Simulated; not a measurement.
# BRbLu3, a composed functional: a self-consistent calculation at fixed positions

Program: an electronic-structure code (development build), plane waves with its own PAW datasets. The cell is a known structure type with other elements put in, at an estimated volume. It was generated, and needn't be a real material.

## Input

Lengths are in Å, energies in eV and positions fractional. Keys for the starting density, mixing and convergence are left out.

```yaml
crystal:
  lattice:
    - [5.056875, 0.0, 0.0]
    - [0.0, 5.056875, 0.0]
    - [0.0, 0.0, 5.056875]
  atoms:
    - { symbol: B, position: [0.5, 0.5, 0.5] }
    - { symbol: Rb, position: [0.0, 0.0, 0.0] }
    - { symbol: Lu, position: [0.0, 0.5, 0.5] }
    - { symbol: Lu, position: [0.5, 0.0, 0.5] }
    - { symbol: Lu, position: [0.5, 0.5, 0.0] }
kpoints:
  mp_grid: { grid: [2, 2, 2], shift: [0, 0, 0] }
magnetization:
  spin_polarized: false
scf:
  occupations: { method: methfessel_paxton, width: 0.0368 }
hamiltonian:
  pseudopotentials: { kind: paw }
  xc: { exchange: pbesol, correlation: pbesol, exx: { coeff: 0.145 } }
basis:
  ecutwfc: 420
```

## Result

The hybrid ran on the mesh above. Its free energy and density were then corrected to a 4×4×4 mesh, by adding the change that a PBEsol run showed between the two meshes.

- Free energy: -47266.3759 eV per cell, -9453.2752 eV per atom (its zero depends on the PAW datasets)
- Valence electrons: 87
- k-points at the start of the run: 4
- Spin: not polarised

Electrons near each atom are the smooth valence density's integral over a sphere (radii in Å: B 1.15, Rb 1.40, Lu 1.40). The spheres may overlap, only waves up to 11 Å⁻¹ are summed, and the values aren't ionic charges.

| Atom | Electrons |
|---|---|
| B 1 | 2.74 |
| Rb 2 | 7.55 |
| Lu 3 | 22.86 |
| Lu 4 | 22.86 |
| Lu 5 | 22.86 |

Long-wave Fourier components of the smooth valence density, as its integral over the cell times exp(-iG·r), in electrons:

| h k l | d, Å | Re | Im |
|---|---|---|---|
| 0 0 1 | 5.057 | -17.3 | 0.00 |
| 0 1 0 | 5.057 | -17.3 | 0.00 |
| 1 0 0 | 5.057 | -17.3 | 0.00 |
| 0 1 1 | 3.576 | -11.9 | 0.00 |
| 0 1 -1 | 3.576 | -11.9 | 0.00 |
| 1 0 1 | 3.576 | -11.9 | 0.00 |
| 1 0 -1 | 3.576 | -11.9 | 0.00 |
| 1 1 0 | 3.576 | -11.9 | 0.00 |
| 1 -1 0 | 3.576 | -11.9 | 0.00 |
| 1 1 1 | 2.920 | 53.1 | 0.00 |
| 1 1 -1 | 2.920 | 53.1 | 0.00 |
| 1 -1 1 | 2.920 | 53.1 | 0.00 |
| 1 -1 -1 | 2.920 | 53.1 | 0.00 |
| 0 0 2 | 2.528 | 50.4 | 0.00 |

This state isn't known to be the ground state.
